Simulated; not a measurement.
# BeK4As2, PBE: a self-consistent calculation at fixed positions

Program: an electronic-structure code (development build), plane waves with its own PAW datasets. The cell is strained, with displaced atoms. It was generated, and needn't be a real material.

## Input

Lengths are in Å, energies in eV and positions fractional. Keys for the starting density, mixing and convergence are left out.

```yaml
crystal:
  lattice:
    - [2.8518, 4.937843, -0.04408]
    - [-2.862661, 4.944114, -0.052084]
    - [0.015738, -3.378034, 8.700028]
  atoms:
    - { symbol: Be, position: [0.963151, 0.007215, 0.003194] }
    - { symbol: K, position: [0.407125, 0.388415, 0.114284] }
    - { symbol: K, position: [0.629483, 0.633748, 0.88115] }
    - { symbol: As, position: [0.115336, 0.108257, 0.240479] }
    - { symbol: As, position: [0.853123, 0.97546, 0.73833] }
    - { symbol: K, position: [0.241276, 0.190833, 0.623409] }
    - { symbol: K, position: [0.851961, 0.790151, 0.387915] }
kpoints:
  mp_grid: { grid: [4, 4, 2], shift: [0.5, 0.0, 0.5] }
magnetization:
  spin_polarized: false
scf:
  occupations: { method: fermi_dirac, width: 0.0305 }
  lower_state_search: "off"
hamiltonian:
  pseudopotentials: { kind: paw }
  xc: pbe
basis:
  ecutwfc: 420
```

## Result

- Free energy: -15958.4961 eV per cell, -2279.7852 eV per atom (its zero depends on the PAW datasets)
- Energy extrapolated to zero smearing: -15958.4961 eV per cell
- Valence electrons: 68
- k-points at the start of the run: 16
- Spin: not polarised

Electrons near each atom are the smooth valence density's integral over a sphere (radii in Å: Be 1.31, K 1.40, As 1.40). The spheres may overlap, only waves up to 11 Å⁻¹ are summed, and the values aren't ionic charges.

| Atom | Electrons |
|---|---|
| Be 1 | 1.79 |
| K 2 | 7.84 |
| K 3 | 7.84 |
| As 4 | 14.05 |
| As 5 | 13.99 |
| K 6 | 7.86 |
| K 7 | 7.85 |

Long-wave Fourier components of the smooth valence density, as its integral over the cell times exp(-iG·r), in electrons:

| h k l | d, Å | Re | Im |
|---|---|---|---|
| 0 0 1 | 8.667 | 1.64 | 0.59 |
| 1 1 -1 | 4.871 | 19.4 | -4.16 |
| 0 1 0 | 4.853 | 18.4 | -5.26 |
| 1 0 0 | 4.849 | 12.7 | 1.91 |
| 0 1 -1 | 4.646 | -1.76 | -4.35 |
| 1 0 -1 | 4.631 | 6.26 | 4.14 |
| 1 1 0 | 4.589 | 0.26 | 1.01 |
| 0 0 2 | 4.333 | -21.1 | -3.43 |
| 1 1 -2 | 3.970 | -12.0 | 3.96 |
| 1 0 1 | 3.920 | -24.1 | -3.03 |
| 0 1 1 | 3.916 | -15.8 | 2.60 |
| 0 1 -2 | 3.608 | 0.05 | 8.74 |
| 1 0 -2 | 3.595 | 2.63 | -2.66 |
| 1 1 1 | 3.547 | -0.84 | -2.36 |

This state isn't known to be the ground state.
